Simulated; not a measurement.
# SbCs2F6, r2SCAN: a self-consistent calculation at fixed positions

Program: an electronic-structure code (development build), plane waves with its own PAW datasets. The cell is a known structure type with other elements put in, at an estimated volume. It was generated, and needn't be a real material.

## Input

Lengths are in Å, energies in eV and positions fractional. Keys for the starting density, mixing and convergence are left out.

```yaml
crystal:
  lattice:
    - [0.0, 4.569796, 4.569796]
    - [4.569796, 0.0, 4.569796]
    - [4.569796, 4.569796, 0.0]
  atoms:
    - { symbol: Sb, position: [0.0, 0.0, 0.0] }
    - { symbol: Cs, position: [0.25, 0.25, 0.25] }
    - { symbol: Cs, position: [0.75, 0.75, 0.75] }
    - { symbol: F, position: [0.79, 0.21, 0.21] }
    - { symbol: F, position: [0.21, 0.79, 0.21] }
    - { symbol: F, position: [0.21, 0.79, 0.79] }
    - { symbol: F, position: [0.79, 0.21, 0.79] }
    - { symbol: F, position: [0.21, 0.21, 0.79] }
    - { symbol: F, position: [0.79, 0.79, 0.21] }
kpoints:
  mp_grid: { grid: [4, 4, 4], shift: [0.0, 0.0, 0.0] }
magnetization:
  spin_polarized: false
scf:
  occupations: { method: gaussian, width: 0.2268 }
  lower_state_search: "off"
hamiltonian:
  pseudopotentials: { kind: paw }
  xc: r2scan
basis:
  ecutwfc: 500
```

## Result

- Free energy: -22735.7087 eV per cell, -2526.1899 eV per atom (its zero depends on the PAW datasets)
- Energy extrapolated to zero smearing: -22735.6645 eV per cell
- Valence electrons: 75
- k-points at the start of the run: 8
- Spin: not polarised

Electrons near each atom are the smooth valence density's integral over a sphere (radii in Å: Sb 1.40, Cs 1.40, F 0.96). The spheres may overlap, only waves up to 11 Å⁻¹ are summed, and the values aren't ionic charges.

| Atom | Electrons |
|---|---|
| Sb 1 | 14.27 |
| Cs 2 | 6.69 |
| Cs 3 | 6.69 |
| F 4 | 6.78 |
| F 5 | 6.78 |
| F 6 | 6.78 |
| F 7 | 6.78 |
| F 8 | 6.78 |
| F 9 | 6.78 |

Long-wave Fourier components of the smooth valence density, as its integral over the cell times exp(-iG·r), in electrons:

| h k l | d, Å | Re | Im |
|---|---|---|---|
| 0 0 1 | 5.277 | 21.7 | 0.00 |
| 0 1 0 | 5.277 | 21.7 | 0.00 |
| 1 0 0 | 5.277 | 21.7 | 0.00 |
| 1 1 1 | 5.277 | 21.7 | 0.00 |
| 0 1 1 | 4.570 | 14.9 | 0.00 |
| 1 0 1 | 4.570 | 14.9 | 0.00 |
| 1 1 0 | 4.570 | 14.9 | 0.00 |
| 0 1 -1 | 3.231 | 7.49 | 0.00 |
| 1 0 -1 | 3.231 | 7.49 | 0.00 |
| 1 1 2 | 3.231 | 7.49 | 0.00 |
| 1 2 1 | 3.231 | 7.49 | 0.00 |
| 1 -1 0 | 3.231 | 7.49 | 0.00 |
| 2 1 1 | 3.231 | 7.49 | 0.00 |
| 0 1 2 | 2.756 | 6.19 | 0.00 |

This state isn't known to be the ground state.
